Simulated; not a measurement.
# V2F6K2, PBE +U: a self-consistent calculation at fixed positions

Program: an electronic-structure code (development build), plane waves with its own PAW datasets. The cell matches entry 4344527 of the Crystallography Open Database, at 1.048 times its volume per atom.

## Input

Lengths are in Å, energies in eV and positions fractional. Keys for the starting density, mixing and convergence are left out.

```yaml
crystal:
  lattice:
    - [4.196158, 0.0, 0.0]
    - [0.0, 8.392316, 0.0]
    - [0.0, 0.0, 4.196158]
  atoms:
    - { symbol: V, position: [0.5, 0.25, 0.5], spin: 0.28 }
    - { symbol: V, position: [0.5, 0.75, 0.5], spin: -0.28 }
    - { symbol: F, position: [0.5, 0.25, 0.0] }
    - { symbol: F, position: [0.5, 0.75, 0.0] }
    - { symbol: F, position: [0.0, 0.25, 0.5] }
    - { symbol: F, position: [0.0, 0.75, 0.5] }
    - { symbol: F, position: [0.5, 0.0, 0.5] }
    - { symbol: F, position: [0.5, 0.5, 0.5] }
    - { symbol: K, position: [0.0, 0.0, 0.0] }
    - { symbol: K, position: [0.0, 0.5, 0.0] }
kpoints:
  mp_grid: { grid: [4, 2, 4], shift: [0.0, 0.0, 0.0] }
magnetization:
  spin_polarized: true
scf:
  occupations: { method: cold, width: 0.1942 }
  lower_state_search: "off"
hamiltonian:
  pseudopotentials: { kind: paw }
  xc: pbe
  hubbard:
    projectors: all-electron-ortho-atomic
    sites: [{ species: V, l: d, u_eff: 6.55 }]
    double_counting: amf
basis:
  ecutwfc: 420
```

## Result

- Free energy: -13769.5555 eV per cell, -1376.9556 eV per atom (its zero depends on the PAW datasets)
- Valence electrons: 86
- Spin: collinear
- Total spin moment of the cell: about 0.0 μB

Electrons near each atom are the smooth valence density's integral over a sphere (radii in Å: V 1.40, F 0.96, K 1.40). The spheres may overlap, only waves up to 11 Å⁻¹ are summed, and the values aren't ionic charges. The spin moments are the program's own, from other spheres that don't overlap.

| Atom | Electrons | Spin moment, μB |
|---|---|---|
| V 1 | 12.16 | 0.73 |
| V 2 | 12.16 | -0.73 |
| F 3 | 6.73 | 0.01 |
| F 4 | 6.73 | -0.01 |
| F 5 | 6.73 | 0.01 |
| F 6 | 6.73 | -0.01 |
| F 7 | 6.73 | 0.00 |
| F 8 | 6.73 | 0.00 |
| K 9 | 7.82 | 0.00 |
| K 10 | 7.82 | 0.00 |

Long-wave Fourier components of the smooth valence density, as its integral over the cell times exp(-iG·r), in electrons:

| h k l | d, Å | Re | Im |
|---|---|---|---|
| 0 0 1 | 4.196 | -19.7 | 0.00 |
| 0 2 0 | 4.196 | -19.7 | 0.00 |
| 1 0 0 | 4.196 | -19.7 | 0.00 |
| 0 2 1 | 2.967 | 15.6 | 0.00 |
| 0 2 -1 | 2.967 | 15.6 | 0.00 |
| 1 0 1 | 2.967 | 15.6 | 0.00 |
| 1 0 -1 | 2.967 | 15.6 | 0.00 |
| 1 2 0 | 2.967 | 15.6 | 0.00 |
| 1 -2 0 | 2.967 | 15.6 | 0.00 |
| 1 2 1 | 2.423 | 22.5 | 0.00 |
| 1 2 -1 | 2.423 | 22.5 | 0.00 |
| 1 -2 1 | 2.423 | 22.5 | 0.00 |
| 1 -2 -1 | 2.423 | 22.5 | 0.00 |
| 0 0 2 | 2.098 | 43.9 | 0.00 |

This state isn't known to be the ground state.
